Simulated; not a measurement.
# Ir2B2Ba, HSE06: a self-consistent calculation at fixed positions

Program: an electronic-structure code (development build), plane waves with its own PAW datasets. The cell is strained, with displaced atoms. It was generated, and needn't be a real material.

## Input

Lengths are in Å, energies in eV and positions fractional. Keys for the starting density, mixing and convergence are left out.

```yaml
crystal:
  lattice:
    - [0.006506, 4.043865, -0.010338]
    - [3.925306, 0.006506, 0.000504]
    - [1.965176, 2.04017, -5.562519]
  atoms:
    - { symbol: Ir, position: [0.735816, 0.28282, 0.483764] }
    - { symbol: Ir, position: [0.284505, 0.765096, 0.497858] }
    - { symbol: B, position: [0.32768, 0.361118, 0.286929] }
    - { symbol: B, position: [0.652228, 0.597026, 0.728769] }
    - { symbol: Ba, position: [0.994165, 0.009556, 0.029962] }
kpoints:
  mp_grid: { grid: [3, 3, 2], shift: [0, 0, 0] }
magnetization:
  spin_polarized: false
scf:
  occupations: { method: fermi_dirac, width: 0.0517 }
hamiltonian:
  pseudopotentials: { kind: paw }
  xc: hse06
basis:
  ecutwfc: 420
```

## Result

The hybrid ran on the mesh above. Its free energy and density were then corrected to a 5×5×3 mesh, by adding the change that a PBE run showed between the two meshes.

- Free energy: -30140.3403 eV per cell, -6028.0681 eV per atom (its zero depends on the PAW datasets)
- Valence electrons: 50
- k-points at the start of the run: 10
- Spin: not polarised

Electrons near each atom are the smooth valence density's integral over a sphere (radii in Å: Ir 1.40, B 1.15, Ba 1.40). The spheres may overlap, only waves up to 11 Å⁻¹ are summed, and the values aren't ionic charges.

| Atom | Electrons |
|---|---|
| Ir 1 | 16.09 |
| Ir 2 | 16.04 |
| B 3 | 2.64 |
| B 4 | 2.48 |
| Ba 5 | 7.43 |

Long-wave Fourier components of the smooth valence density, as its integral over the cell times exp(-iG·r), in electrons:

| h k l | d, Å | Re | Im |
|---|---|---|---|
| 0 0 1 | 5.558 | -22.7 | -2.95 |
| 1 0 1 | 3.807 | 6.93 | -0.81 |
| 1 0 0 | 3.794 | -0.62 | 0.29 |
| 0 1 0 | 3.702 | 0.88 | -0.42 |
| 0 1 1 | 3.701 | 3.05 | -1.35 |
| 1 1 1 | 2.821 | -12.9 | 2.65 |
| 1 -1 0 | 2.812 | -12.9 | -1.46 |
| 0 0 2 | 2.779 | 18.6 | 1.33 |
| 1 0 2 | 2.739 | 0.06 | -1.21 |
| 1 0 -1 | 2.725 | 6.62 | 0.60 |
| 0 1 -1 | 2.695 | 6.03 | 0.26 |
| 0 1 2 | 2.694 | 4.95 | -1.11 |
| 1 1 2 | 2.519 | 17.7 | -2.52 |
| 1 -1 1 | 2.513 | 18.0 | 2.04 |

This state isn't known to be the ground state.
